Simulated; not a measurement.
# Au4Tl4Cl16, r2SCAN: a self-consistent calculation at fixed positions

Program: an electronic-structure code (development build), plane waves with its own PAW datasets. The cell is a slab in vacuum. It was generated, and needn't be a real material.

## Input

Lengths are in Å, energies in eV and positions fractional. Keys for the starting density, mixing and convergence are left out.

```yaml
crystal:
  lattice:
    - [5.836818, 0.0, 0.0]
    - [0.005266, -9.600658, 0.0]
    - [0.0, 0.0, 26.92512558]
  atoms:
    - { symbol: Au, position: [0.88771, 0.527107, 0.32803471] }
    - { symbol: Au, position: [0.397813, 0.665378, 0.54457279] }
    - { symbol: Au, position: [0.385461, 0.020442, 0.330752] }
    - { symbol: Au, position: [0.89284, 0.163365, 0.54445914] }
    - { symbol: Tl, position: [0.87957, 0.848641, 0.43490847] }
    - { symbol: Tl, position: [0.378403, 0.98579, 0.65306093] }
    - { symbol: Tl, position: [0.425241, 0.343226, 0.43642563] }
    - { symbol: Tl, position: [0.922304, 0.489557, 0.65524807] }
    - { symbol: Cl, position: [0.378438, 0.688033, 0.46359253] }
    - { symbol: Cl, position: [0.888938, 0.818088, 0.68430974] }
    - { symbol: Cl, position: [0.36511, 0.01356, 0.41096059] }
    - { symbol: Cl, position: [0.874456, 0.1493, 0.62654232] }
    - { symbol: Cl, position: [0.913782, 0.51269, 0.41085666] }
    - { symbol: Cl, position: [0.414185, 0.641048, 0.62873993] }
    - { symbol: Cl, position: [0.915661, 0.174233, 0.46505361] }
    - { symbol: Cl, position: [0.41887, 0.324793, 0.68124998] }
    - { symbol: Cl, position: [0.594993, 0.685879, 0.33598767] }
    - { symbol: Cl, position: [0.089178, 0.824785, 0.5548445] }
    - { symbol: Cl, position: [0.097544, 0.888894, 0.31569026] }
    - { symbol: Cl, position: [0.588081, 0.02134, 0.53699445] }
    - { symbol: Cl, position: [0.20504, 0.381342, 0.31859524] }
    - { symbol: Cl, position: [0.700475, 0.51525, 0.53975137] }
    - { symbol: Cl, position: [0.695145, 0.17993, 0.33897265] }
    - { symbol: Cl, position: [0.197025, 0.317303, 0.55546214] }
kpoints:
  mp_grid: { grid: [3, 2, 1], shift: [0.5, 0.5, 0.0] }
magnetization:
  spin_polarized: false
scf:
  occupations: { method: fermi_dirac }
  lower_state_search: "off"
hamiltonian:
  pseudopotentials: { kind: paw }
  xc: r2scan
efield:
  axis: 3
  dipole_correction: true
basis:
  ecutwfc: 500
```

## Result

- Free energy: -115837.1837 eV per cell, -4826.5493 eV per atom (its zero depends on the PAW datasets)
- Energy extrapolated to zero smearing: -115836.9618 eV per cell
- Valence electrons: 240
- k-points at the start of the run: 3
- Spin: not polarised

Electrons near each atom are the smooth valence density's integral over a sphere (radii in Å: Au 1.40, Tl 1.40, Cl 1.28). The spheres may overlap, only waves up to 11 Å⁻¹ are summed, and the values aren't ionic charges.

| Atom | Electrons |
|---|---|
| Au 1 | 17.86 |
| Au 2 | 18.06 |
| Au 3 | 18.05 |
| Au 4 | 18.23 |
| Tl 5 | 11.10 |
| Tl 6 | 11.06 |
| Tl 7 | 11.09 |
| Tl 8 | 11.06 |
| Cl 9 | 6.31 |
| Cl 10 | 6.06 |
| Cl 11 | 6.30 |
| Cl 12 | 6.28 |
| Cl 13 | 6.22 |
| Cl 14 | 6.23 |
| Cl 15 | 6.38 |
| Cl 16 | 6.06 |
| Cl 17 | 6.21 |
| Cl 18 | 6.17 |
| Cl 19 | 6.33 |
| Cl 20 | 6.25 |
| Cl 21 | 6.18 |
| Cl 22 | 6.22 |
| Cl 23 | 6.17 |
| Cl 24 | 6.20 |

Long-wave Fourier components of the smooth valence density, as the integral over the cell of the density times exp(-iG·r), in electrons:

| h k l | d, Å | Re | Im |
|---|---|---|---|
| 0 0 1 | 26.925 | -173 | -15.9 |
| 0 0 2 | 13.463 | 35.4 | 7.79 |
| 0 1 0 | 9.601 | 1.25 | 0.49 |
| 0 1 1 | 9.043 | -1.04 | -0.80 |
| 0 1 -1 | 9.043 | -1.98 | 1.39 |
| 0 0 3 | 8.975 | 48.9 | 18.9 |
| 0 1 2 | 7.817 | 1.23 | 0.05 |
| 0 1 -2 | 7.817 | 2.27 | -2.95 |
| 0 0 4 | 6.731 | -29.8 | -36.3 |
| 0 1 3 | 6.556 | -0.90 | 0.24 |
| 0 1 -3 | 6.556 | -1.29 | 2.05 |
| 1 0 0 | 5.837 | -0.06 | -0.21 |
| 1 0 1 | 5.704 | 1.61 | -0.67 |
| 1 0 -1 | 5.704 | 1.12 | -1.59 |

This state isn't known to be the ground state.
